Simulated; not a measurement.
# Os2B4, a composed functional: a self-consistent calculation at fixed positions

Program: an electronic-structure code (development build), plane waves with its own PAW datasets. The cell is strained, with displaced atoms. It was generated, and needn't be a real material.

## Input

Lengths are in Å, energies in eV and positions fractional. Keys for the starting density, mixing and convergence are left out.

```yaml
crystal:
  lattice:
    - [4.775194, -0.155325, -0.027608]
    - [-0.095238, 2.896467, -0.058186]
    - [-0.024142, -0.082983, 4.110729]
  atoms:
    - { symbol: Os, position: [0.244931, 0.223327, 0.152903] }
    - { symbol: Os, position: [0.740799, 0.775298, 0.855913] }
    - { symbol: B, position: [0.056863, 0.233928, 0.629972] }
    - { symbol: B, position: [0.444354, 0.255801, 0.635836] }
    - { symbol: B, position: [0.565278, 0.780046, 0.348032] }
    - { symbol: B, position: [0.920365, 0.78508, 0.3704] }
kpoints:
  mp_grid: { grid: [3, 4, 3], shift: [0, 0, 0] }
magnetization:
  spin_polarized: false
scf:
  occupations: { method: gaussian, width: 0.1844 }
hamiltonian:
  pseudopotentials: { kind: paw }
  xc:
    exchange: pbe
    correlation: pbe
    exx: [{ coeff: 0.31, omega: 1.006 }, { coeff: 0.036 }]
basis:
  ecutwfc: 420
```

## Result

The hybrid ran on the mesh above. Its free energy and density were then corrected to a 4×6×5 mesh, by adding the change that a PBE run showed between the two meshes.

- Free energy: -23396.5116 eV per cell, -3899.4186 eV per atom (its zero depends on the PAW datasets)
- Valence electrons: 44
- k-points at the start of the run: 19
- Spin: not polarised

Electrons near each atom are the smooth valence density's integral over a sphere (radii in Å: Os 1.40, B 1.15). The spheres may overlap, only waves up to 11 Å⁻¹ are summed, and the values aren't ionic charges.

| Atom | Electrons |
|---|---|
| Os 1 | 15.27 |
| Os 2 | 15.35 |
| B 3 | 3.29 |
| B 4 | 3.26 |
| B 5 | 3.37 |
| B 6 | 3.42 |

Long-wave Fourier components of the smooth valence density, as the integral over the cell of the density times exp(-iG·r), in electrons:

| h k l | d, Å | Re | Im |
|---|---|---|---|
| 1 0 0 | 4.767 | -0.42 | 0.39 |
| 0 0 1 | 4.108 | 8.70 | -0.51 |
| 1 0 -1 | 3.133 | 13.1 | 0.84 |
| 1 0 1 | 3.091 | -13.6 | -0.27 |
| 0 1 0 | 2.890 | 3.50 | 0.00 |
| 1 -1 0 | 2.547 | 16.5 | 0.80 |
| 0 1 -1 | 2.410 | 9.38 | 0.75 |
| 1 1 0 | 2.402 | -14.8 | -0.56 |
| 2 0 0 | 2.384 | -11.2 | -1.14 |
| 0 1 1 | 2.320 | -7.01 | 0.06 |
| 1 -1 1 | 2.193 | 4.61 | -0.03 |
| 1 -1 -1 | 2.137 | 7.23 | 0.58 |
| 1 1 -1 | 2.112 | -4.64 | -0.67 |
| 2 0 -1 | 2.074 | -7.57 | -0.97 |

This state isn't known to be the ground state.
